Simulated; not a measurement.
# PN, a composed functional: a self-consistent calculation at fixed positions

Program: an electronic-structure code (development build), plane waves with its own PAW datasets. The system is an isolated atom, molecule or cluster in a periodic box.

## Input

Lengths are in Å, energies in eV and positions fractional. Keys for the starting density, mixing and convergence are left out.

```yaml
crystal:
  lattice:
    - [9.110882, 0.0, 0.0]
    - [0.0, 11.087795, 0.0]
    - [0.0, 0.0, 9.356371]
  atoms:
    - { symbol: P, position: [0.56838857, 0.62355099, 0.44259703], spin: 2.0 }
    - { symbol: "N", position: [0.43161143, 0.37644901, 0.55740297], spin: 0.0 }
kpoints:
  mp_grid: { grid: [1, 1, 1], shift: [0.0, 0.0, 0.0] }
magnetization:
  spin_polarized: true
scf:
  occupations: { method: cold, width: 0.0294 }
hamiltonian:
  pseudopotentials: { kind: paw }
  xc:
    exchange: { pbe: { weight: 1.0, kappa: 0.62, mu: 0.141 } }
    correlation: pbesol
basis:
  ecutwfc: 420
```

## Result

- Free energy: -1112.8040 eV per cell, -556.4020 eV per atom (its zero depends on the PAW datasets)
- Energy extrapolated to zero smearing: -1112.8040 eV per cell
- Valence electrons: 10
- k-points at the start of the run: 1
- Spin: collinear
- Total spin moment of the cell: about 0.0 μB

Electrons near each atom are the smooth valence density's integral over a sphere (radii in Å: P 1.39, N 1.02). The spheres may overlap, only waves up to 11 Å⁻¹ are summed, and the values aren't ionic charges. The spin moments are the program's own, from other spheres that don't overlap.

| Atom | Electrons | Spin moment, μB |
|---|---|---|
| P 1 | 3.69 | 2.07 |
| N 2 | 4.04 | -2.68 |

Long-wave Fourier components of the smooth valence density, as its integral over the cell times exp(-iG·r), in electrons:

| h k l | d, Å | Re | Im |
|---|---|---|---|
| 0 1 0 | 11.088 | -6.73 | -0.22 |
| 0 0 1 | 9.356 | -8.61 | 0.14 |
| 1 0 0 | 9.111 | -8.33 | -0.17 |
| 0 1 1 | 7.151 | 7.94 | 0.23 |
| 0 1 -1 | 7.151 | 3.67 | 0.50 |
| 1 1 0 | 7.039 | 3.10 | 0.53 |
| 1 -1 0 | 7.039 | 8.13 | -0.19 |
| 1 0 1 | 6.527 | 8.43 | 0.04 |
| 1 0 -1 | 6.527 | 5.95 | 0.45 |
| 1 1 1 | 5.625 | -5.31 | -0.58 |
| 1 1 -1 | 5.625 | -0.05 | -0.77 |
| 1 -1 1 | 5.625 | -6.08 | 0.50 |
| 1 -1 -1 | 5.625 | -7.99 | -0.01 |
| 0 2 0 | 5.544 | 0.17 | 0.78 |

This state isn't known to be the ground state.
